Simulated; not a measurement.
# Ag2Se4Ru2, a composed functional +U: a self-consistent calculation at fixed positions

Program: an electronic-structure code (development build), plane waves with its own PAW datasets. The cell is a known structure type with other elements put in, at an estimated volume. It was generated, and needn't be a real material.

## Input

Lengths are in Å, energies in eV and positions fractional. Keys for the starting density, mixing and convergence are left out.

```yaml
crystal:
  lattice:
    - [0.0, 5.98969658, 0.0]
    - [5.98969658, 0.0, 0.0]
    - [2.99484879, 2.99484879, -5.40541]
  atoms:
    - { symbol: Ag, position: [0.0, 0.0, 0.0] }
    - { symbol: Ag, position: [0.75, 0.25, 0.5] }
    - { symbol: Se, position: [0.375, 0.395, 0.75] }
    - { symbol: Se, position: [0.605, 0.125, 0.25] }
    - { symbol: Se, position: [0.875, 0.855, 0.75] }
    - { symbol: Se, position: [0.145, 0.625, 0.25] }
    - { symbol: Ru, position: [0.5, 0.5, 0.0] }
    - { symbol: Ru, position: [0.25, 0.75, 0.5] }
kpoints:
  mp_grid: { grid: [4, 4, 4], shift: [0.0, 0.0, 0.5] }
magnetization:
  spin_polarized: false
scf:
  occupations: { method: fermi_dirac }
  lower_state_search: "off"
hamiltonian:
  pseudopotentials: { kind: paw }
  xc: { exchange: b88, correlation: pbe }
  hubbard:
    projectors: all-electron-ortho-atomic
    sites: [{ species: Ru, l: d, u_eff: 1.74 }]
basis:
  ecutwfc: 420
```

## Result

- Free energy: -48925.3417 eV per cell, -6115.6677 eV per atom (its zero depends on the PAW datasets)
- Energy extrapolated to zero smearing: -48925.2487 eV per cell
- Valence electrons: 134
- k-points at the start of the run: 11
- Spin: not polarised

Electrons near each atom are the smooth valence density's integral over a sphere (radii in Å: Ag 1.40, Se 1.40, Ru 1.40). The spheres may overlap, only waves up to 11 Å⁻¹ are summed, and the values aren't ionic charges.

| Atom | Electrons |
|---|---|
| Ag 1 | 18.11 |
| Ag 2 | 18.11 |
| Se 3 | 15.14 |
| Se 4 | 15.14 |
| Se 5 | 15.14 |
| Se 6 | 15.14 |
| Ru 7 | 15.10 |
| Ru 8 | 15.10 |

Eigenvalues of the Hubbard occupation matrices (for one spin):

- Ru 7 4d: 0.58 0.62 0.62 0.91 0.92
- Ru 8 4d: 0.58 0.62 0.62 0.91 0.92

Long-wave Fourier components of the smooth valence density, as its integral over the cell times exp(-iG·r), in electrons:

| h k l | d, Å | Re | Im |
|---|---|---|---|
| 0 1 1 | 5.239 | 0.57 | 0.57 |
| 1 0 1 | 5.239 | 0.57 | -0.57 |
| 0 1 0 | 5.239 | 0.57 | -0.57 |
| 1 0 0 | 5.239 | 0.57 | 0.57 |
| 1 1 0 | 3.334 | 48.1 | 45.8 |
| 1 1 2 | 3.334 | 48.1 | -45.8 |
| 1 -1 1 | 3.334 | 48.1 | 45.8 |
| 1 -1 -1 | 3.334 | 48.1 | -45.8 |
| 0 1 2 | 3.088 | 4.99 | -4.99 |
| 0 1 -1 | 3.088 | 4.99 | 4.99 |
| 1 0 2 | 3.088 | 4.99 | 4.99 |
| 1 0 -1 | 3.088 | 4.99 | -4.99 |
| 0 2 1 | 2.995 | 1.86 | 0.00 |
| 2 0 1 | 2.995 | 1.86 | 0.00 |

This state isn't known to be the ground state.
